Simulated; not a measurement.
# Yb4P3, a composed functional: a self-consistent calculation at fixed positions

Program: an electronic-structure code (development build), plane waves with its own PAW datasets. The cell is a crystal's, with a point defect. It was generated, and needn't be a real material.

## Input

Lengths are in Å, energies in eV and positions fractional. Keys for the starting density, mixing and convergence are left out.

```yaml
crystal:
  lattice:
    - [-5.377245, 0.067383, -0.026483]
    - [0.026483, 0.044365, 5.445482]
    - [-2.742764, 5.489766, 2.753864]
  atoms:
    - { symbol: Yb, position: [0.259555, 0.254617, 0.48043] }
    - { symbol: Yb, position: [0.779944, 0.764494, 0.47034] }
    - { symbol: Yb, position: [0.020544, 0.503575, 0.968723] }
    - { symbol: Yb, position: [0.486652, 0.994225, 0.98003] }
    - { symbol: P, position: [0.990324, 0.02332, 0.005431] }
    - { symbol: P, position: [0.524449, 0.546028, 0.996039] }
    - { symbol: P, position: [0.769759, 0.243711, 0.495308] }
kpoints:
  mp_grid: { grid: [4, 4, 4], shift: [0.0, 0.5, 0.5] }
magnetization:
  spin_polarized: false
scf:
  occupations: { method: gaussian, width: 0.0342 }
  lower_state_search: "off"
hamiltonian:
  pseudopotentials: { kind: paw }
  xc: { exchange: b88, correlation: lyp }
basis:
  ecutwfc: 420
```

## Result

- Free energy: -57558.4592 eV per cell, -8222.6370 eV per atom (its zero depends on the PAW datasets)
- Energy extrapolated to zero smearing: -57558.4570 eV per cell
- Valence electrons: 111
- k-points at the start of the run: 32
- Spin: not polarised

Electrons near each atom are the smooth valence density's integral over a sphere (radii in Å: Yb 1.40, P 1.39). The spheres may overlap, only waves up to 11 Å⁻¹ are summed, and the values aren't ionic charges.

| Atom | Electrons |
|---|---|
| Yb 1 | 22.17 |
| Yb 2 | 22.18 |
| Yb 3 | 22.21 |
| Yb 4 | 22.30 |
| P 5 | 4.85 |
| P 6 | 4.84 |
| P 7 | 4.79 |

Long-wave Fourier components of the smooth valence density, as its integral over the cell times exp(-iG·r), in electrons:

| h k l | d, Å | Re | Im |
|---|---|---|---|
| 0 0 1 | 5.432 | 3.95 | 0.09 |
| 0 1 1 | 4.900 | -0.09 | 3.75 |
| 1 0 1 | 4.867 | -1.26 | -6.02 |
| 0 1 0 | 4.836 | 1.52 | -2.06 |
| 1 0 0 | 4.771 | 2.94 | -0.23 |
| 1 -1 0 | 3.845 | 2.92 | 0.22 |
| 1 1 1 | 3.806 | 3.13 | -7.86 |
| 1 1 2 | 3.161 | -59.7 | -15.7 |
| 1 -1 1 | 3.148 | -60.9 | -7.09 |
| 1 -1 -1 | 3.129 | -59.6 | 14.0 |
| 1 1 0 | 3.075 | -60.0 | 5.38 |
| 1 0 2 | 3.039 | 0.55 | 1.01 |
| 0 1 2 | 3.038 | -0.41 | -3.52 |
| 0 1 -1 | 2.993 | -1.67 | 4.87 |

This state isn't known to be the ground state.
